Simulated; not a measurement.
# Rb4Tl2S8Li2, PBEsol: a self-consistent calculation at fixed positions

Program: an electronic-structure code (development build), plane waves with its own PAW datasets. The cell is a known structure type with other elements put in, at an estimated volume. It was generated, and needn't be a real material.

## Input

Lengths are in Å, energies in eV and positions fractional. Keys for the starting density, mixing and convergence are left out.

```yaml
crystal:
  lattice:
    - [6.506016, 0.0, 0.0]
    - [3.253008, -6.544576, 0.0]
    - [0.0, 0.0, -8.856497]
  atoms:
    - { symbol: Rb, position: [0.3959, 0.2082, 0.0] }
    - { symbol: Rb, position: [0.6041, 0.7918, 0.5] }
    - { symbol: Tl, position: [0.3104, 0.3792, 0.5551] }
    - { symbol: Tl, position: [0.6896, 0.6208, 0.0551] }
    - { symbol: S, position: [0.1679, 0.6642, 0.5228] }
    - { symbol: S, position: [0.8321, 0.3358, 0.0228] }
    - { symbol: Rb, position: [0.9422, 0.1156, 0.3465] }
    - { symbol: Rb, position: [0.0578, 0.8844, 0.8465] }
    - { symbol: S, position: [0.3682, 0.2636, 0.3581] }
    - { symbol: S, position: [0.6318, 0.7364, 0.8581] }
    - { symbol: Li, position: [0.7935, 0.413, 0.7676] }
    - { symbol: Li, position: [0.2065, 0.587, 0.2676] }
    - { symbol: S, position: [0.1182, 0.2922, 0.6604] }
    - { symbol: S, position: [0.8818, 0.7078, 0.1604] }
    - { symbol: S, position: [0.5896, 0.2922, 0.6604] }
    - { symbol: S, position: [0.4104, 0.7078, 0.1604] }
kpoints:
  mp_grid: { grid: [3, 3, 2], shift: [0.0, 0.5, 0.0] }
magnetization:
  spin_polarized: false
scf:
  occupations: { method: gaussian, width: 0.1311 }
  lower_state_search: "off"
hamiltonian:
  pseudopotentials: { kind: paw }
  xc: pbesol
basis:
  ecutwfc: 420
```

## Result

- Free energy: -42918.8172 eV per cell, -2682.4261 eV per atom (its zero depends on the PAW datasets)
- Energy extrapolated to zero smearing: -42918.7608 eV per cell
- Valence electrons: 116
- k-points at the start of the run: 8
- Spin: not polarised

Electrons near each atom are the smooth valence density's integral over a sphere (radii in Å: Rb 1.40, Tl 1.40, S 1.32, Li 1.40). The spheres may overlap, only waves up to 11 Å⁻¹ are summed, and the values aren't ionic charges.

| Atom | Electrons |
|---|---|
| Rb 1 | 7.46 |
| Rb 2 | 7.46 |
| Tl 3 | 13.94 |
| Tl 4 | 13.94 |
| S 5 | 6.10 |
| S 6 | 6.10 |
| Rb 7 | 7.46 |
| Rb 8 | 7.46 |
| S 9 | 6.06 |
| S 10 | 6.06 |
| Li 11 | 3.70 |
| Li 12 | 3.70 |
| S 13 | 6.10 |
| S 14 | 6.10 |
| S 15 | 6.10 |
| S 16 | 6.10 |

Long-wave Fourier components of the smooth valence density, as its integral over the cell times exp(-iG·r), in electrons:

| h k l | d, Å | Re | Im |
|---|---|---|---|
| 0 1 0 | 6.545 | -17.0 | 0.00 |
| 1 0 0 | 5.826 | -7.32 | 0.00 |
| 1 1 0 | 5.826 | -7.32 | 0.00 |
| 0 1 1 | 5.263 | 6.86 | 12.5 |
| 0 1 -1 | 5.263 | -6.86 | 12.5 |
| 1 0 1 | 4.867 | 2.28 | 19.8 |
| 1 0 -1 | 4.867 | -2.28 | 19.8 |
| 1 1 1 | 4.867 | -2.28 | -19.8 |
| 1 1 -1 | 4.867 | 2.28 | -19.8 |
| 0 0 2 | 4.428 | 16.5 | -8.91 |
| 0 1 2 | 3.668 | -7.37 | 17.9 |
| 0 1 -2 | 3.668 | -7.37 | -17.9 |
| 1 2 0 | 3.624 | 19.8 | 0.00 |
| 1 -1 0 | 3.624 | 19.8 | 0.00 |

This state isn't known to be the ground state.
